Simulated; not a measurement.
# GeCd2I2, a composed functional: a self-consistent calculation at fixed positions

Program: an electronic-structure code (development build), plane waves with its own PAW datasets. The cell is a known structure type with other elements put in, then strained and with its atoms displaced. It was generated, and needn't be a real material.

## Input

Lengths are in Å, energies in eV and positions fractional. Keys for the starting density, mixing and convergence are left out.

```yaml
crystal:
  lattice:
    - [2.233706, 3.767635, -0.040534]
    - [-2.101745, 3.691448, -0.060601]
    - [-2.096905, 1.063015, 10.779952]
  atoms:
    - { symbol: Ge, position: [0.988522, 0.038823, 0.000833] }
    - { symbol: Cd, position: [0.445466, 0.183789, 0.163877] }
    - { symbol: Cd, position: [0.631724, 0.715814, 0.85469] }
    - { symbol: I, position: [0.73656, 0.484001, 0.332441] }
    - { symbol: I, position: [0.222181, 0.544676, 0.631066] }
kpoints:
  mp_grid: { grid: [5, 5, 2], shift: [0.0, 0.5, 0.0] }
magnetization:
  spin_polarized: false
scf:
  occupations: { method: fermi_dirac }
  lower_state_search: "off"
hamiltonian:
  pseudopotentials: { kind: paw }
  xc:
    exchange: { pbe: { weight: 1.0, kappa: 0.754, mu: 0.1881 } }
    correlation: pbe
basis:
  ecutwfc: 420
```

## Result

- Free energy: -35701.8347 eV per cell, -7140.3669 eV per atom (its zero depends on the PAW datasets)
- Energy extrapolated to zero smearing: -35701.7812 eV per cell
- Valence electrons: 88
- k-points at the start of the run: 26
- Spin: not polarised

Electrons near each atom are the smooth valence density's integral over a sphere (radii in Å: Ge 1.40, Cd 1.40, I 1.40). The spheres may overlap, only waves up to 11 Å⁻¹ are summed, and the values aren't ionic charges.

| Atom | Electrons |
|---|---|
| Ge 1 | 12.56 |
| Cd 2 | 18.59 |
| Cd 3 | 18.56 |
| I 4 | 15.04 |
| I 5 | 14.98 |

Long-wave Fourier components of the smooth valence density, as its integral over the cell times exp(-iG·r), in electrons:

| h k l | d, Å | Re | Im |
|---|---|---|---|
| 0 0 1 | 10.803 | 16.0 | -3.49 |
| 0 0 2 | 5.402 | -8.65 | -0.72 |
| 1 0 0 | 3.777 | -12.9 | 7.03 |
| 1 1 0 | 3.714 | -5.16 | -3.11 |
| 1 0 -1 | 3.709 | -9.52 | 0.61 |
| 0 1 1 | 3.657 | -1.91 | -8.26 |
| 0 1 0 | 3.615 | -9.71 | 0.41 |
| 1 1 1 | 3.611 | -1.57 | -4.89 |
| 0 0 3 | 3.601 | 2.72 | 12.4 |
| 1 0 1 | 3.438 | 1.52 | 13.0 |
| 1 1 -1 | 3.421 | -2.63 | -6.72 |
| 0 1 2 | 3.331 | -6.82 | -6.61 |
| 1 0 -2 | 3.289 | 53.3 | -4.13 |
| 0 1 -1 | 3.237 | 48.0 | 3.48 |

This state isn't known to be the ground state.
